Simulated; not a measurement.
# Mn5In5Ni10, PBE: a self-consistent calculation at fixed positions

Program: an electronic-structure code (development build), plane waves with its own PAW datasets. The cell is a slab in vacuum. It was generated, and needn't be a real material.

## Input

Lengths are in Å, energies in eV and positions fractional. Keys for the starting density, mixing and convergence are left out.

```yaml
crystal:
  lattice:
    - [4.155157, 0.0, 0.0]
    - [2.152418, 3.737135, 0.0]
    - [0.0, 0.0, 27.218344]
  atoms:
    - { symbol: Mn, position: [0.715994, 0.701036, 0.074861] }
    - { symbol: Mn, position: [0.987766, 0.019703, 0.217803] }
    - { symbol: Mn, position: [0.452452, 0.385864, 0.330406] }
    - { symbol: Mn, position: [0.775703, 0.73997, 0.457887] }
    - { symbol: Mn, position: [0.162552, 0.018113, 0.588002] }
    - { symbol: In, position: [0.019392, 0.02461, 0.008222] }
    - { symbol: In, position: [0.436328, 0.36996, 0.145313] }
    - { symbol: In, position: [0.682051, 0.697572, 0.27397] }
    - { symbol: In, position: [0.99787, 0.055424, 0.400365] }
    - { symbol: In, position: [0.414751, 0.356484, 0.522298] }
    - { symbol: Ni, position: [0.343056, 0.305445, 0.049117] }
    - { symbol: Ni, position: [0.636674, 0.822922, 0.173425] }
    - { symbol: Ni, position: [0.067539, 0.050192, 0.291778] }
    - { symbol: Ni, position: [0.434399, 0.370468, 0.424949] }
    - { symbol: Ni, position: [0.787795, 0.805979, 0.547314] }
    - { symbol: Ni, position: [0.046707, 0.068643, 0.107312] }
    - { symbol: Ni, position: [0.333877, 0.417868, 0.254326] }
    - { symbol: Ni, position: [0.766421, 0.666803, 0.363069] }
    - { symbol: Ni, position: [0.151458, 0.015364, 0.492587] }
    - { symbol: Ni, position: [0.385067, 0.470796, 0.614998] }
kpoints:
  mp_grid: { grid: [5, 5, 1], shift: [0.0, 0.5, 0.0] }
magnetization:
  spin_polarized: false
scf:
  occupations: { method: fermi_dirac }
  lower_state_search: "off"
hamiltonian:
  pseudopotentials: { kind: paw }
  xc: pbe
basis:
  ecutwfc: 420
```

## Result

- Free energy: -105866.6219 eV per cell, -5293.3311 eV per atom (its zero depends on the PAW datasets)
- Energy extrapolated to zero smearing: -105865.9329 eV per cell
- Valence electrons: 320
- k-points at the start of the run: 13
- Spin: not polarised

Electrons near each atom are the smooth valence density's integral over a sphere (radii in Å: Mn 1.40, In 1.40, Ni 1.38). The spheres may overlap, only waves up to 11 Å⁻¹ are summed, and the values aren't ionic charges.

| Atom | Electrons |
|---|---|
| Mn 1 | 14.44 |
| Mn 2 | 14.84 |
| Mn 3 | 14.89 |
| Mn 4 | 14.65 |
| Mn 5 | 14.44 |
| In 6 | 11.46 |
| In 7 | 11.84 |
| In 8 | 12.14 |
| In 9 | 12.02 |
| In 10 | 12.02 |
| Ni 11 | 17.74 |
| Ni 12 | 17.84 |
| Ni 13 | 18.33 |
| Ni 14 | 18.01 |
| Ni 15 | 17.98 |
| Ni 16 | 17.72 |
| Ni 17 | 18.19 |
| Ni 18 | 17.84 |
| Ni 19 | 17.90 |
| Ni 20 | 17.40 |

Long-wave Fourier components of the smooth valence density, as its integral over the cell times exp(-iG·r), in electrons:

| h k l | d, Å | Re | Im |
|---|---|---|---|
| 0 0 1 | 27.218 | -64.3 | -133 |
| 0 0 2 | 13.609 | 37.4 | -38.4 |
| 0 0 3 | 9.073 | -8.66 | 1.43 |
| 0 0 4 | 6.805 | 3.83 | -46.8 |
| 0 0 5 | 5.444 | 0.12 | -19.1 |
| 0 0 6 | 4.536 | -24.2 | 4.99 |
| 0 0 7 | 3.888 | 8.60 | -11.0 |
| 0 1 0 | 3.737 | 16.7 | -3.95 |
| 0 1 1 | 3.702 | 6.37 | -19.6 |
| 0 1 -1 | 3.702 | 11.8 | -7.07 |
| 1 1 0 | 3.662 | 10.2 | 18.1 |
| 1 1 1 | 3.630 | -7.37 | -13.1 |
| 1 1 -1 | 3.630 | -5.83 | -13.0 |
| 0 1 2 | 3.604 | 15.4 | -19.6 |

This state isn't known to be the ground state.
